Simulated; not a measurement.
# Pb4Br4S4Cu4, a composed functional: a self-consistent calculation at fixed positions

Program: an electronic-structure code (development build), plane waves with its own PAW datasets. The cell is a known structure type with other elements put in, at an estimated volume. It was generated, and needn't be a real material.

## Input

Lengths are in Å, energies in eV and positions fractional. Keys for the starting density, mixing and convergence are left out.

```yaml
crystal:
  lattice:
    - [10.138537, 0.0, 0.0]
    - [0.0, 9.302674, 0.0]
    - [0.0, 0.0, 4.191572]
  atoms:
    - { symbol: Pb, position: [0.25, 0.22347, 0.5] }
    - { symbol: Pb, position: [0.75, 0.77653, 0.5] }
    - { symbol: Br, position: [0.25, 0.9779, 0.0] }
    - { symbol: Br, position: [0.75, 0.0221, 0.0] }
    - { symbol: Pb, position: [0.5, 0.5, 0.5] }
    - { symbol: Pb, position: [0.0, 0.5, 0.5] }
    - { symbol: S, position: [0.4852, 0.2428, 0.5] }
    - { symbol: S, position: [0.5148, 0.7572, 0.5] }
    - { symbol: S, position: [0.9852, 0.7572, 0.5] }
    - { symbol: S, position: [0.0148, 0.2428, 0.5] }
    - { symbol: Br, position: [0.25, 0.5371, 0.0] }
    - { symbol: Br, position: [0.75, 0.4629, 0.0] }
    - { symbol: Cu, position: [0.5758, 0.2064, 0.0] }
    - { symbol: Cu, position: [0.4242, 0.7936, 0.0] }
    - { symbol: Cu, position: [0.0758, 0.7936, 0.0] }
    - { symbol: Cu, position: [0.9242, 0.2064, 0.0] }
kpoints:
  mp_grid: { grid: [2, 2, 4], shift: [0.0, 0.0, 0.0] }
magnetization:
  spin_polarized: false
scf:
  occupations: { method: fermi_dirac }
  lower_state_search: "off"
hamiltonian:
  pseudopotentials: { kind: paw }
  xc: { exchange: r2scan, correlation: pbesol }
basis:
  ecutwfc: 500
```

## Result

- Free energy: -89116.2775 eV per cell, -5569.7673 eV per atom (its zero depends on the PAW datasets)
- Energy extrapolated to zero smearing: -89116.2241 eV per cell
- Valence electrons: 184
- k-points at the start of the run: 12
- Spin: not polarised

Electrons near each atom are the smooth valence density's integral over a sphere (radii in Å: Pb 1.40, Br 1.40, S 1.32, Cu 1.40). The spheres may overlap, only waves up to 11 Å⁻¹ are summed, and the values aren't ionic charges.

| Atom | Electrons |
|---|---|
| Pb 1 | 12.11 |
| Pb 2 | 12.11 |
| Br 3 | 6.17 |
| Br 4 | 6.17 |
| Pb 5 | 12.07 |
| Pb 6 | 12.07 |
| S 7 | 5.67 |
| S 8 | 5.67 |
| S 9 | 5.67 |
| S 10 | 5.67 |
| Br 11 | 6.06 |
| Br 12 | 6.06 |
| Cu 13 | 18.42 |
| Cu 14 | 18.42 |
| Cu 15 | 18.42 |
| Cu 16 | 18.42 |

Long-wave Fourier components of the smooth valence density, as its integral over the cell times exp(-iG·r), in electrons:

| h k l | d, Å | Re | Im |
|---|---|---|---|
| 0 1 0 | 9.303 | -0.22 | 0.00 |
| 1 1 0 | 6.854 | 10.4 | 0.00 |
| 1 -1 0 | 6.854 | -10.4 | 0.00 |
| 2 0 0 | 5.069 | 37.2 | 0.00 |
| 0 2 0 | 4.651 | -55.4 | 0.00 |
| 2 1 0 | 4.451 | -12.4 | 0.00 |
| 2 -1 0 | 4.451 | -12.4 | 0.00 |
| 1 2 0 | 4.228 | 7.55 | 0.00 |
| 1 -2 0 | 4.228 | -7.55 | 0.00 |
| 0 0 1 | 4.192 | 27.9 | 0.00 |
| 0 1 1 | 3.822 | 31.9 | 0.00 |
| 0 1 -1 | 3.822 | 31.9 | 0.00 |
| 1 1 1 | 3.576 | 48.8 | 0.00 |
| 1 1 -1 | 3.576 | 48.8 | 0.00 |

This state isn't known to be the ground state.
